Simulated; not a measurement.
# DyCu5, r2SCAN: a self-consistent calculation at fixed positions

Program: an electronic-structure code (development build), plane waves with its own PAW datasets. The cell is a known structure type with other elements put in, then strained and with its atoms displaced. It was generated, and needn't be a real material.

## Input

Lengths are in Å, energies in eV and positions fractional. Keys for the starting density, mixing and convergence are left out.

```yaml
crystal:
  lattice:
    - [2.537264, 4.395045, 0.000829]
    - [-2.535537, 4.394047, 0.001826]
    - [-0.000805, 0.001239, 4.104049]
  atoms:
    - { symbol: Dy, position: [0.975367, 0.996894, 0.984991] }
    - { symbol: Cu, position: [0.337351, 0.3107, 0.009603] }
    - { symbol: Cu, position: [0.678396, 0.644742, 0.039402] }
    - { symbol: Cu, position: [0.500414, 0.516749, 0.51406] }
    - { symbol: Cu, position: [0.533909, 0.008181, 0.45168] }
    - { symbol: Cu, position: [0.967631, 0.470431, 0.529017] }
kpoints:
  mp_grid: { grid: [4, 4, 5], shift: [0.0, 0.0, 0.0] }
magnetization:
  spin_polarized: false
scf:
  occupations: { method: gaussian, width: 0.0671 }
  lower_state_search: standard
hamiltonian:
  pseudopotentials: { kind: paw }
  xc: r2scan
basis:
  ecutwfc: 500
```

## Result

- Free energy: -43769.6617 eV per cell, -7294.9436 eV per atom (its zero depends on the PAW datasets)
- Energy extrapolated to zero smearing: -43769.6351 eV per cell
- Valence electrons: 115
- k-points at the start of the run: 42
- Spin: not polarised

Electrons near each atom are the smooth valence density's integral over a sphere (radii in Å: Dy 1.40, Cu 1.40). The spheres may overlap, only waves up to 11 Å⁻¹ are summed, and the values aren't ionic charges.

| Atom | Electrons |
|---|---|
| Dy 1 | 17.83 |
| Cu 2 | 18.73 |
| Cu 3 | 18.77 |
| Cu 4 | 18.73 |
| Cu 5 | 18.76 |
| Cu 6 | 18.73 |

Long-wave Fourier components of the smooth valence density, as its integral over the cell times exp(-iG·r), in electrons:

| h k l | d, Å | Re | Im |
|---|---|---|---|
| 1 1 0 | 4.394 | -16.9 | -2.61 |
| 1 0 0 | 4.394 | -17.1 | 10.2 |
| 0 1 0 | 4.393 | -17.1 | -4.23 |
| 0 0 1 | 4.104 | -0.65 | -4.06 |
| 1 1 1 | 3.000 | 9.24 | 10.9 |
| 0 1 1 | 3.000 | 15.2 | -4.82 |
| 1 0 -1 | 2.999 | 10.1 | -12.4 |
| 1 0 1 | 2.999 | 15.4 | 5.13 |
| 1 1 -1 | 2.998 | 10.1 | -1.78 |
| 0 1 -1 | 2.998 | 11.0 | 4.30 |
| 2 1 0 | 2.537 | 24.6 | -7.48 |
| 1 2 0 | 2.537 | 22.3 | 22.5 |
| 1 -1 0 | 2.536 | 23.9 | -0.27 |
| 2 2 0 | 2.197 | 29.2 | 1.10 |

This state isn't known to be the ground state.
